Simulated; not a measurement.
# O8W2AuLi2, PBE: a self-consistent calculation at fixed positions

Program: an electronic-structure code (development build), plane waves with its own PAW datasets. The cell is a known structure type with other elements put in, then strained and with its atoms displaced. It was generated, and needn't be a real material.

## Input

Lengths are in Å, energies in eV and positions fractional. Keys for the starting density, mixing and convergence are left out.

```yaml
crystal:
  lattice:
    - [5.10493, 0.016723, -0.051492]
    - [2.311228, 5.220198, 0.009462]
    - [0.3723, 2.055271, 5.655631]
  atoms:
    - { symbol: O, position: [0.294217, 0.261063, 0.082416] }
    - { symbol: O, position: [0.715888, 0.747816, 0.903724] }
    - { symbol: W, position: [0.27624, 0.95859, 0.328203] }
    - { symbol: W, position: [0.719589, 0.033776, 0.66726] }
    - { symbol: Au, position: [0.504473, 0.48473, 0.005503] }
    - { symbol: O, position: [0.844318, 0.239434, 0.340233] }
    - { symbol: O, position: [0.157643, 0.772934, 0.637331] }
    - { symbol: Li, position: [0.945308, 0.569445, 0.246287] }
    - { symbol: Li, position: [0.062134, 0.420396, 0.769274] }
    - { symbol: O, position: [0.250969, 0.738384, 0.189798] }
    - { symbol: O, position: [0.769195, 0.241589, 0.835793] }
    - { symbol: O, position: [0.656248, 0.799813, 0.42738] }
    - { symbol: O, position: [0.341548, 0.204192, 0.557118] }
kpoints:
  mp_grid: { grid: [4, 4, 3], shift: [0.5, 0.0, 0.5] }
magnetization:
  spin_polarized: false
scf:
  occupations: { method: fermi_dirac }
  lower_state_search: "off"
hamiltonian:
  pseudopotentials: { kind: paw }
  xc: pbe
basis:
  ecutwfc: 420
```

## Result

- Free energy: -38870.0550 eV per cell, -2990.0042 eV per atom (its zero depends on the PAW datasets)
- Energy extrapolated to zero smearing: -38870.0013 eV per cell
- Valence electrons: 101
- k-points at the start of the run: 24
- Spin: not polarised

Electrons near each atom are the smooth valence density's integral over a sphere (radii in Å: O 0.95, W 1.40, Au 1.40, Li 1.40). The spheres may overlap, only waves up to 11 Å⁻¹ are summed, and the values aren't ionic charges.

| Atom | Electrons |
|---|---|
| O 1 | 5.82 |
| O 2 | 5.82 |
| W 3 | 13.46 |
| W 4 | 13.32 |
| Au 5 | 18.18 |
| O 6 | 5.67 |
| O 7 | 5.69 |
| Li 8 | 3.09 |
| Li 9 | 3.11 |
| O 10 | 5.80 |
| O 11 | 5.72 |
| O 12 | 5.76 |
| O 13 | 5.75 |

Long-wave Fourier components of the smooth valence density, as its integral over the cell times exp(-iG·r), in electrons:

| h k l | d, Å | Re | Im |
|---|---|---|---|
| 0 0 1 | 5.646 | 3.24 | -1.69 |
| 0 1 0 | 4.889 | 4.44 | -1.25 |
| 1 0 0 | 4.639 | -16.4 | 0.24 |
| 0 1 1 | 4.561 | -23.2 | -1.69 |
| 1 1 0 | 4.396 | 11.2 | 1.22 |
| 1 1 1 | 3.908 | -5.20 | -0.53 |
| 1 0 -1 | 3.771 | 5.71 | 0.47 |
| 1 0 1 | 3.423 | -27.4 | 2.07 |
| 0 1 -1 | 3.188 | -27.0 | -3.76 |
| 1 1 -1 | 3.151 | 26.4 | 2.37 |
| 0 1 2 | 2.923 | -15.2 | -1.77 |
| 1 -1 -1 | 2.844 | 23.4 | -1.32 |
| 1 -1 0 | 2.830 | 1.80 | -0.20 |
| 0 0 2 | 2.823 | 2.18 | 0.81 |

This state isn't known to be the ground state.
